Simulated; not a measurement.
# LiSi3Pd, PBE with spin-orbit coupling: a self-consistent calculation at fixed positions

Program: an electronic-structure code (development build), plane waves with its own PAW datasets. The cell is strained, with displaced atoms. It was generated, and needn't be a real material.

## Input

Lengths are in Å, energies in eV and positions fractional. Keys for the starting density, mixing and convergence are left out.

```yaml
crystal:
  lattice:
    - [0.036933, 4.122795, 0.190965]
    - [4.025003, 0.036933, 0.028317]
    - [1.99497, 1.837102, -5.260363]
  atoms:
    - { symbol: Li, position: [0.687482, 0.667779, 0.699598] }
    - { symbol: Si, position: [0.773499, 0.281874, 0.517171] }
    - { symbol: Si, position: [0.238317, 0.73684, 0.48001] }
    - { symbol: Pd, position: [0.00897, 0.017938, 0.006238], spin: 1, spin_axis: [0.33709, 0.31041, -0.88883] }
    - { symbol: Si, position: [0.397496, 0.451647, 0.209217] }
kpoints:
  mp_grid: { grid: [5, 5, 4], shift: [0.0, 0.5, 0.0] }
magnetization:
  noncollinear: true
  spin_orbit: true
scf:
  occupations: { method: fermi_dirac }
hamiltonian:
  pseudopotentials: { kind: paw_fr }
  xc: pbe
basis:
  ecutwfc: 420
```

## Result

- Free energy: -9084.3252 eV per cell, -1816.8650 eV per atom (its zero depends on the PAW datasets)
- Energy extrapolated to zero smearing: -9084.2799 eV per cell
- Valence electrons: 33
- k-points at the start of the run: 100
- Spin: spinor wavefunctions, with every site's spin moment under 0.01 μB

Electrons near each atom are the smooth valence density's integral over a sphere (radii in Å: Li 1.40, Si 1.40, Pd 1.40). The spheres may overlap, only waves up to 11 Å⁻¹ are summed, and the values aren't ionic charges.

| Atom | Electrons |
|---|---|
| Li 1 | 3.40 |
| Si 2 | 3.18 |
| Si 3 | 3.33 |
| Pd 4 | 16.94 |
| Si 5 | 3.24 |

Long-wave Fourier components of the smooth valence density, as its integral over the cell times exp(-iG·r), in electrons:

| h k l | d, Å | Re | Im |
|---|---|---|---|
| 0 0 1 | 5.353 | 10.2 | -0.85 |
| 1 0 0 | 3.959 | 11.9 | 0.10 |
| 0 1 0 | 3.783 | 10.2 | -0.11 |
| 0 1 1 | 3.752 | 11.9 | -2.23 |
| 1 0 1 | 3.725 | 9.66 | -1.60 |
| 1 1 1 | 2.900 | 12.0 | -3.21 |
| 1 -1 0 | 2.851 | 12.0 | 0.67 |
| 1 0 -1 | 2.825 | 13.2 | -0.89 |
| 0 1 -1 | 2.687 | 12.4 | -1.19 |
| 0 0 2 | 2.676 | 9.92 | -2.17 |
| 0 1 2 | 2.654 | 11.8 | -2.23 |
| 1 1 0 | 2.632 | 10.8 | -2.66 |
| 1 0 2 | 2.580 | 12.3 | -1.79 |
| 1 -1 -1 | 2.575 | 10.4 | -0.01 |

This state isn't known to be the ground state.
